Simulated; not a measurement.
# Hg2, PBE: a self-consistent calculation at fixed positions

Program: an electronic-structure code (development build), plane waves with its own PAW datasets. The cell is disordered. It was generated, and needn't be a real material.

## Input

Lengths are in Å, energies in eV and positions fractional. Keys for the starting density, mixing and convergence are left out.

```yaml
crystal:
  lattice:
    - [3.821502, -0.260498, 0.459848]
    - [0.327378, 3.238344, -0.185995]
    - [0.262435, 0.192227, 4.134176]
  atoms:
    - { symbol: Hg, position: [0.7456, 0.390668, 0.728909] }
    - { symbol: Hg, position: [0.325758, 0.931349, 0.283887] }
kpoints:
  mp_grid: { grid: [5, 6, 5], shift: [0.5, 0.5, 0.5] }
magnetization:
  spin_polarized: false
scf:
  occupations: { method: fermi_dirac }
  lower_state_search: "off"
hamiltonian:
  pseudopotentials: { kind: paw }
  xc: pbe
basis:
  ecutwfc: 420
```

## Result

- Free energy: -27626.7555 eV per cell, -13813.3777 eV per atom (its zero depends on the PAW datasets)
- Energy extrapolated to zero smearing: -27626.7468 eV per cell
- Valence electrons: 40
- k-points at the start of the run: 75
- Spin: not polarised

Electrons near each atom are the smooth valence density's integral over a sphere (radii in Å: Hg 1.40). The spheres may overlap, only waves up to 11 Å⁻¹ are summed, and the values aren't ionic charges.

| Atom | Electrons |
|---|---|
| Hg 1 | 18.54 |
| Hg 2 | 18.54 |

Long-wave Fourier components of the smooth valence density, as its integral over the cell times exp(-iG·r), in electrons:

| h k l | d, Å | Re | Im |
|---|---|---|---|
| 0 0 1 | 4.080 | -5.25 | 0.21 |
| 1 0 0 | 3.795 | -7.15 | 1.63 |
| 0 1 0 | 3.259 | 1.80 | -2.88 |
| 1 0 1 | 3.065 | -22.4 | 6.06 |
| 1 0 -1 | 2.560 | 21.0 | -3.92 |
| 0 1 -1 | 2.558 | -12.1 | 17.7 |
| 0 1 1 | 2.535 | 10.1 | -17.6 |
| 1 1 0 | 2.506 | 6.41 | -18.4 |
| 1 -1 0 | 2.440 | -14.3 | -14.3 |
| 1 1 1 | 2.249 | -2.81 | 9.27 |
| 1 -1 1 | 2.216 | 3.88 | 3.59 |
| 0 0 2 | 2.040 | -15.0 | 1.21 |
| 1 1 -1 | 2.037 | 1.21 | -3.06 |
| 1 -1 -1 | 1.990 | 0.51 | 0.55 |

This state isn't known to be the ground state.
